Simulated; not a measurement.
# Ba2Cl6Co2, r2SCAN: a self-consistent calculation at fixed positions

Program: an electronic-structure code (development build), plane waves with its own PAW datasets. The cell is a slab in vacuum. It was generated, and needn't be a real material.

## Input

Lengths are in Å, energies in eV and positions fractional. Keys for the starting density, mixing and convergence are left out.

```yaml
crystal:
  lattice:
    - [6.9537, 0.0, 0.0]
    - [-3.459608, 5.983167, 0.0]
    - [0.0, 0.0, 16.485959]
  atoms:
    - { symbol: Ba, position: [0.311141, 0.641363, 0.231928] }
    - { symbol: Ba, position: [0.675016, 0.3392, 0.049197] }
    - { symbol: Cl, position: [0.16296, 0.823787, 0.039182] }
    - { symbol: Cl, position: [0.350208, 0.188457, 0.215256] }
    - { symbol: Cl, position: [0.176777, 0.333061, 0.038762] }
    - { symbol: Cl, position: [0.810579, 0.139506, 0.209353] }
    - { symbol: Cl, position: [0.662015, 0.824987, 0.056662] }
    - { symbol: Cl, position: [0.823229, 0.648092, 0.215044] }
    - { symbol: Co, position: [0.954594, 0.98018, 0.306429], spin: 3.0 }
    - { symbol: Co, position: [0.035971, 0.037243, 0.113596], spin: 3.0 }
kpoints:
  mp_grid: { grid: [3, 3, 1], shift: [0.0, 0.0, 0.0] }
magnetization:
  spin_polarized: true
scf:
  occupations: { method: fermi_dirac }
hamiltonian:
  pseudopotentials: { kind: paw }
  xc: r2scan
basis:
  ecutwfc: 500
```

## Result

- Free energy: -28707.9017 eV per cell, -2870.7902 eV per atom (its zero depends on the PAW datasets)
- Energy extrapolated to zero smearing: -28707.8561 eV per cell
- Valence electrons: 96
- k-points at the start of the run: 5
- Spin: collinear
- Total spin moment of the cell: about 5.8 μB

Electrons near each atom are the smooth valence density's integral over a sphere (radii in Å: Ba 1.40, Cl 1.28, Co 1.39). The spheres may overlap, only waves up to 11 Å⁻¹ are summed, and the values aren't ionic charges. The spin moments are the program's own, from other spheres that don't overlap.

| Atom | Electrons | Spin moment, μB |
|---|---|---|
| Ba 1 | 7.22 | 0.01 |
| Ba 2 | 7.24 | 0.01 |
| Cl 3 | 6.24 | 0.04 |
| Cl 4 | 6.23 | 0.06 |
| Cl 5 | 6.31 | 0.05 |
| Cl 6 | 6.27 | 0.06 |
| Cl 7 | 6.24 | 0.04 |
| Cl 8 | 6.24 | 0.05 |
| Co 9 | 15.96 | 2.16 |
| Co 10 | 16.31 | 2.32 |

Long-wave Fourier components of the smooth valence density, as its integral over the cell times exp(-iG·r), in electrons:

| h k l | d, Å | Re | Im |
|---|---|---|---|
| 0 0 1 | 16.486 | 41.5 | -64.8 |
| 0 0 2 | 8.243 | -12.1 | -31.1 |
| 1 0 0 | 6.020 | 28.3 | 1.38 |
| 1 -1 0 | 6.005 | 30.2 | 2.58 |
| 0 1 0 | 5.983 | 27.3 | -1.92 |
| 1 0 1 | 5.655 | 8.46 | -24.7 |
| 1 0 -1 | 5.655 | 3.24 | 18.7 |
| 1 -1 1 | 5.642 | 9.20 | -25.7 |
| 1 -1 -1 | 5.642 | 3.04 | 22.2 |
| 0 1 1 | 5.624 | 4.47 | -26.1 |
| 0 1 -1 | 5.624 | 5.27 | 17.7 |
| 0 0 3 | 5.495 | 7.26 | -4.13 |
| 1 0 2 | 4.861 | -10.2 | -7.61 |
| 1 0 -2 | 4.861 | -4.41 | 0.31 |

This state isn't known to be the ground state.
